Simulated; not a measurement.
# Bi2SeTbO4, r2SCAN: a self-consistent calculation at fixed positions

Program: an electronic-structure code (development build), plane waves with its own PAW datasets. The cell is a known structure type with other elements put in, then strained and with its atoms displaced. It was generated, and needn't be a real material.

## Input

Lengths are in Å, energies in eV and positions fractional. Keys for the starting density, mixing and convergence are left out.

```yaml
crystal:
  lattice:
    - [3.79164, 0.072716, -0.041973]
    - [0.072716, 3.824616, 0.016965]
    - [-0.102754, 0.041532, 9.311286]
  atoms:
    - { symbol: Bi, position: [0.506139, 0.446485, 0.744236] }
    - { symbol: Bi, position: [0.513887, 0.476347, 0.255318] }
    - { symbol: Se, position: [0.014448, 0.98651, 0.502635] }
    - { symbol: Tb, position: [0.98163, 0.993295, 0.004437] }
    - { symbol: O, position: [0.512218, 0.998502, 0.849231] }
    - { symbol: O, position: [0.998748, 0.506675, 0.849254] }
    - { symbol: O, position: [0.506254, 0.003008, 0.143793] }
    - { symbol: O, position: [0.98644, 0.501293, 0.14017] }
kpoints:
  mp_grid: { grid: [5, 5, 2], shift: [0.0, 0.0, 0.5] }
magnetization:
  spin_polarized: false
scf:
  occupations: { method: gaussian, width: 0.2407 }
  lower_state_search: standard
hamiltonian:
  pseudopotentials: { kind: paw }
  xc: r2scan
basis:
  ecutwfc: 500
```

## Result

- Free energy: -42529.4256 eV per cell, -5316.1782 eV per atom (its zero depends on the PAW datasets)
- Energy extrapolated to zero smearing: -42529.3829 eV per cell
- Valence electrons: 89
- k-points at the start of the run: 25
- Spin: not polarised

Electrons near each atom are the smooth valence density's integral over a sphere (radii in Å: Bi 1.40, Se 1.40, Tb 1.40, O 0.95). The spheres may overlap, only waves up to 11 Å⁻¹ are summed, and the values aren't ionic charges.

| Atom | Electrons |
|---|---|
| Bi 1 | 12.98 |
| Bi 2 | 12.84 |
| Se 3 | 14.77 |
| Tb 4 | 16.95 |
| O 5 | 5.83 |
| O 6 | 5.79 |
| O 7 | 5.81 |
| O 8 | 5.81 |

Long-wave Fourier components of the smooth valence density, as its integral over the cell times exp(-iG·r), in electrons:

| h k l | d, Å | Re | Im |
|---|---|---|---|
| 0 0 1 | 9.309 | 15.6 | 0.18 |
| 0 0 2 | 4.655 | 0.69 | -1.64 |
| 0 1 0 | 3.822 | 7.33 | -2.75 |
| 1 0 0 | 3.789 | 6.66 | 2.68 |
| 0 1 1 | 3.548 | 3.08 | -0.04 |
| 1 0 -1 | 3.537 | 1.18 | 3.28 |
| 0 1 -1 | 3.524 | 0.31 | -0.37 |
| 1 0 1 | 3.482 | 2.41 | 3.05 |
| 0 0 3 | 3.103 | -14.5 | -1.87 |
| 1 0 -2 | 2.971 | 37.6 | 0.11 |
| 0 1 2 | 2.968 | 36.6 | 4.05 |
| 0 1 -2 | 2.940 | 37.0 | 5.80 |
| 1 0 2 | 2.907 | 37.3 | -1.75 |
| 1 1 0 | 2.744 | 17.6 | 4.50 |

This state isn't known to be the ground state.
